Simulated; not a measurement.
# HoFe5, PBE: a self-consistent calculation at fixed positions

Program: an electronic-structure code (development build), plane waves with its own PAW datasets. The cell is strained, with displaced atoms. It was generated, and needn't be a real material.

## Input

Lengths are in Å, energies in eV and positions fractional. Keys for the starting density, mixing and convergence are left out.

```yaml
crystal:
  lattice:
    - [2.488685, 4.294951, -0.155303]
    - [-2.318207, 4.196525, -0.048675]
    - [-0.089954, -0.099351, 4.074308]
  atoms:
    - { symbol: Ho, position: [0.012725, 0.994831, 0.970471] }
    - { symbol: Fe, position: [0.320165, 0.327781, 0.966439] }
    - { symbol: Fe, position: [0.669933, 0.676196, 0.971619] }
    - { symbol: Fe, position: [0.52312, 0.454773, 0.489097] }
    - { symbol: Fe, position: [0.518918, 0.955303, 0.536782] }
    - { symbol: Fe, position: [0.986916, 0.498067, 0.515495] }
kpoints:
  mp_grid: { grid: [4, 5, 5], shift: [0.5, 0.5, 0.5] }
magnetization:
  spin_polarized: false
scf:
  occupations: { method: fermi_dirac }
  lower_state_search: "off"
hamiltonian:
  pseudopotentials: { kind: paw }
  xc: pbe
basis:
  ecutwfc: 420
```

## Result

- Free energy: -33717.4873 eV per cell, -5619.5812 eV per atom (its zero depends on the PAW datasets)
- Energy extrapolated to zero smearing: -33717.0134 eV per cell
- Valence electrons: 101
- k-points at the start of the run: 50
- Spin: not polarised

Electrons near each atom are the smooth valence density's integral over a sphere (radii in Å: Ho 1.40, Fe 1.40). The spheres may overlap, only waves up to 11 Å⁻¹ are summed, and the values aren't ionic charges.

| Atom | Electrons |
|---|---|
| Ho 1 | 19.11 |
| Fe 2 | 16.00 |
| Fe 3 | 16.18 |
| Fe 4 | 15.95 |
| Fe 5 | 16.33 |
| Fe 6 | 16.14 |

Long-wave Fourier components of the smooth valence density, as its integral over the cell times exp(-iG·r), in electrons:

| h k l | d, Å | Re | Im |
|---|---|---|---|
| 1 0 0 | 4.249 | -8.93 | 2.94 |
| 1 1 0 | 4.239 | -12.4 | -2.65 |
| 0 1 0 | 4.109 | -9.13 | 0.48 |
| 0 0 1 | 4.068 | 2.64 | 11.5 |
| 1 0 -1 | 3.033 | 13.9 | -5.05 |
| 1 1 -1 | 3.007 | 10.7 | 4.95 |
| 0 1 1 | 2.911 | 13.7 | 3.40 |
| 0 1 -1 | 2.871 | 14.9 | -1.69 |
| 1 1 1 | 2.869 | 11.4 | -4.15 |
| 1 0 1 | 2.852 | 13.9 | -5.35 |
| 2 1 0 | 2.478 | 21.5 | -1.80 |
| 1 -1 0 | 2.400 | 21.0 | -1.33 |
| 1 2 0 | 2.395 | 22.6 | -7.25 |
| 2 1 -1 | 2.179 | 36.6 | -6.43 |

This state isn't known to be the ground state.
